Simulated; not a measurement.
# Nb6Ga2, a composed functional: a self-consistent calculation at fixed positions

Program: an electronic-structure code (development build), plane waves with its own PAW datasets. The cell is strained, with displaced atoms. It was generated, and needn't be a real material.

## Input

Lengths are in Å, energies in eV and positions fractional. Keys for the starting density, mixing and convergence are left out.

```yaml
crystal:
  lattice:
    - [5.334248, 0.015129, -0.03689]
    - [0.015129, 5.232273, 0.08336]
    - [-0.03689, 0.08336, 5.117055]
  atoms:
    - { symbol: Nb, position: [0.24581, 0.015183, 0.511951] }
    - { symbol: Nb, position: [0.510265, 0.727122, 0.004627] }
    - { symbol: Nb, position: [0.754901, 0.015422, 0.479748] }
    - { symbol: Nb, position: [0.508474, 0.229812, 0.993824] }
    - { symbol: Nb, position: [0.995528, 0.523048, 0.755472] }
    - { symbol: Nb, position: [0.004057, 0.503061, 0.248809] }
    - { symbol: Ga, position: [0.996759, 0.994005, 0.004015] }
    - { symbol: Ga, position: [0.499042, 0.504938, 0.468483] }
kpoints:
  mp_grid: { grid: [4, 4, 4], shift: [0.5, 0.5, 0.0] }
magnetization:
  spin_polarized: false
scf:
  occupations: { method: fermi_dirac, width: 0.0678 }
  lower_state_search: "off"
hamiltonian:
  pseudopotentials: { kind: paw }
  xc: { exchange: r2scan, correlation: pbe }
basis:
  ecutwfc: 500
```

## Result

- Free energy: -34958.8635 eV per cell, -4369.8579 eV per atom (its zero depends on the PAW datasets)
- Energy extrapolated to zero smearing: -34958.7892 eV per cell
- Valence electrons: 104
- k-points at the start of the run: 32
- Spin: not polarised

Electrons near each atom are the smooth valence density's integral over a sphere (radii in Å: Nb 1.40, Ga 1.40). The spheres may overlap, only waves up to 11 Å⁻¹ are summed, and the values aren't ionic charges.

| Atom | Electrons |
|---|---|
| Nb 1 | 11.33 |
| Nb 2 | 11.44 |
| Nb 3 | 11.38 |
| Nb 4 | 11.41 |
| Nb 5 | 11.42 |
| Nb 6 | 11.45 |
| Ga 7 | 12.30 |
| Ga 8 | 12.30 |

Long-wave Fourier components of the smooth valence density, as its integral over the cell times exp(-iG·r), in electrons:

| h k l | d, Å | Re | Im |
|---|---|---|---|
| 1 0 0 | 5.334 | 0.61 | 1.43 |
| 0 1 0 | 5.230 | -0.15 | 0.47 |
| 0 0 1 | 5.115 | 0.76 | -2.96 |
| 1 1 0 | 3.746 | 4.11 | 1.65 |
| 1 -1 0 | 3.723 | 4.38 | -1.19 |
| 1 0 -1 | 3.718 | 2.00 | -0.33 |
| 0 1 1 | 3.717 | 2.57 | 3.19 |
| 1 0 1 | 3.666 | 4.56 | 2.94 |
| 0 1 -1 | 3.599 | 3.63 | 0.20 |
| 1 -1 -1 | 3.058 | -3.50 | 1.34 |
| 1 1 1 | 3.041 | -0.11 | -1.33 |
| 1 1 -1 | 3.003 | -0.88 | 3.04 |
| 1 -1 1 | 2.964 | 2.79 | -2.46 |
| 2 0 0 | 2.667 | 28.8 | -0.86 |

This state isn't known to be the ground state.
